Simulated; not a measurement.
# S4F4, r2SCAN: a self-consistent calculation at fixed positions

Program: an electronic-structure code (development build), plane waves with its own PAW datasets. The cell is a known structure type with other elements put in, then strained and with its atoms displaced. It was generated, and needn't be a real material.

## Input

Lengths are in Å, energies in eV and positions fractional. Keys for the starting density, mixing and convergence are left out.

```yaml
crystal:
  lattice:
    - [4.780117, 0.018765, 0.005253]
    - [0.02209, 5.589006, -0.00326]
    - [0.005571, -0.002936, 5.072036]
  atoms:
    - { symbol: S, position: [0.208612, 0.990696, 0.234286] }
    - { symbol: S, position: [0.788251, 0.998923, 0.208564] }
    - { symbol: S, position: [0.24625, 0.428508, 0.740204] }
    - { symbol: S, position: [0.748903, 0.516215, 0.706107] }
    - { symbol: F, position: [0.205497, 0.532224, 0.211932] }
    - { symbol: F, position: [0.754434, 0.471396, 0.258625] }
    - { symbol: F, position: [0.267459, 0.882801, 0.649762] }
    - { symbol: F, position: [0.833439, 0.114427, 0.641986] }
kpoints:
  mp_grid: { grid: [4, 3, 4], shift: [0.5, 0.0, 0.0] }
magnetization:
  spin_polarized: false
scf:
  occupations: { method: gaussian, width: 0.1173 }
  lower_state_search: "off"
hamiltonian:
  pseudopotentials: { kind: paw }
  xc: r2scan
basis:
  ecutwfc: 500
```

## Result

- Free energy: -6849.1633 eV per cell, -856.1454 eV per atom (its zero depends on the PAW datasets)
- Energy extrapolated to zero smearing: -6849.1462 eV per cell
- Valence electrons: 52
- k-points at the start of the run: 24
- Spin: not polarised

Electrons near each atom are the smooth valence density's integral over a sphere (radii in Å: S 1.32, F 0.96). The spheres may overlap, only waves up to 11 Å⁻¹ are summed, and the values aren't ionic charges.

| Atom | Electrons |
|---|---|
| S 1 | 5.01 |
| S 2 | 5.04 |
| S 3 | 4.76 |
| S 4 | 4.73 |
| F 5 | 6.52 |
| F 6 | 6.52 |
| F 7 | 6.55 |
| F 8 | 6.56 |

Long-wave Fourier components of the smooth valence density, as its integral over the cell times exp(-iG·r), in electrons:

| h k l | d, Å | Re | Im |
|---|---|---|---|
| 0 1 0 | 5.589 | -2.67 | -0.96 |
| 0 0 1 | 5.072 | -6.56 | -2.49 |
| 1 0 0 | 4.780 | 6.60 | -0.61 |
| 0 1 -1 | 3.758 | -5.52 | -5.91 |
| 0 1 1 | 3.754 | -3.05 | 6.75 |
| 1 1 0 | 3.647 | 9.62 | -3.00 |
| 1 -1 0 | 3.619 | -6.35 | 1.13 |
| 1 0 1 | 3.482 | 0.48 | -3.03 |
| 1 0 -1 | 3.475 | -2.01 | -0.07 |
| 1 1 1 | 2.962 | -2.54 | 7.36 |
| 1 1 -1 | 2.960 | -7.00 | 0.41 |
| 1 -1 1 | 2.949 | 0.76 | 0.51 |
| 1 -1 -1 | 2.942 | 4.34 | 1.49 |
| 0 2 0 | 2.794 | 18.5 | 1.25 |

This state isn't known to be the ground state.
